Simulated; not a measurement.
# Ge2Zr2S2, PBE: a self-consistent calculation at fixed positions

Program: an electronic-structure code (development build), plane waves with its own PAW datasets. The cell matches entry 1538435 of the Crystallography Open Database, at 0.977 times its volume per atom.

## Input

Lengths are in Å, energies in eV and positions fractional. Keys for the starting density, mixing and convergence are left out.

```yaml
crystal:
  lattice:
    - [3.581921, 0.0, 0.0]
    - [0.0, 3.581921, 0.0]
    - [0.0, 0.0, 7.937775]
  atoms:
    - { symbol: Ge, position: [0.0, 0.0, 0.0] }
    - { symbol: Ge, position: [0.5, 0.5, 0.0] }
    - { symbol: Zr, position: [0.0, 0.5, 0.277] }
    - { symbol: Zr, position: [0.5, 0.0, 0.723] }
    - { symbol: S, position: [0.0, 0.5, 0.622] }
    - { symbol: S, position: [0.5, 0.0, 0.378] }
kpoints:
  mp_grid: { grid: [5, 5, 3], shift: [0.5, 0.5, 0.0] }
magnetization:
  spin_polarized: false
scf:
  occupations: { method: fermi_dirac }
  lower_state_search: "off"
hamiltonian:
  pseudopotentials: { kind: paw }
  xc: pbe
basis:
  ecutwfc: 420
```

## Result

- Free energy: -18768.5902 eV per cell, -3128.0984 eV per atom (its zero depends on the PAW datasets)
- Energy extrapolated to zero smearing: -18768.5562 eV per cell
- Valence electrons: 64
- k-points at the start of the run: 12
- Spin: not polarised

Electrons near each atom are the smooth valence density's integral over a sphere (radii in Å: Ge 1.40, Zr 1.40, S 1.32). The spheres may overlap, only waves up to 11 Å⁻¹ are summed, and the values aren't ionic charges.

| Atom | Electrons |
|---|---|
| Ge 1 | 13.37 |
| Ge 2 | 13.37 |
| Zr 3 | 10.08 |
| Zr 4 | 10.08 |
| S 5 | 5.50 |
| S 6 | 5.50 |

Long-wave Fourier components of the smooth valence density, as its integral over the cell times exp(-iG·r), in electrons:

| h k l | d, Å | Re | Im |
|---|---|---|---|
| 0 0 1 | 7.938 | 15.0 | 0.00 |
| 0 0 2 | 3.969 | 7.86 | 0.00 |
| 0 1 1 | 3.265 | 0.00 | 8.60 |
| 0 1 -1 | 3.265 | 0.00 | -8.60 |
| 1 0 1 | 3.265 | 0.00 | -8.60 |
| 1 0 -1 | 3.265 | 0.00 | 8.60 |
| 0 1 2 | 2.659 | 0.00 | 0.89 |
| 0 1 -2 | 2.659 | 0.00 | -0.89 |
| 1 0 2 | 2.659 | 0.00 | -0.89 |
| 1 0 -2 | 2.659 | 0.00 | 0.89 |
| 0 0 3 | 2.646 | 25.3 | 0.00 |
| 1 1 0 | 2.533 | 4.27 | 0.00 |
| 1 -1 0 | 2.533 | 4.27 | 0.00 |
| 1 1 1 | 2.413 | 20.7 | 0.00 |

This state isn't known to be the ground state.
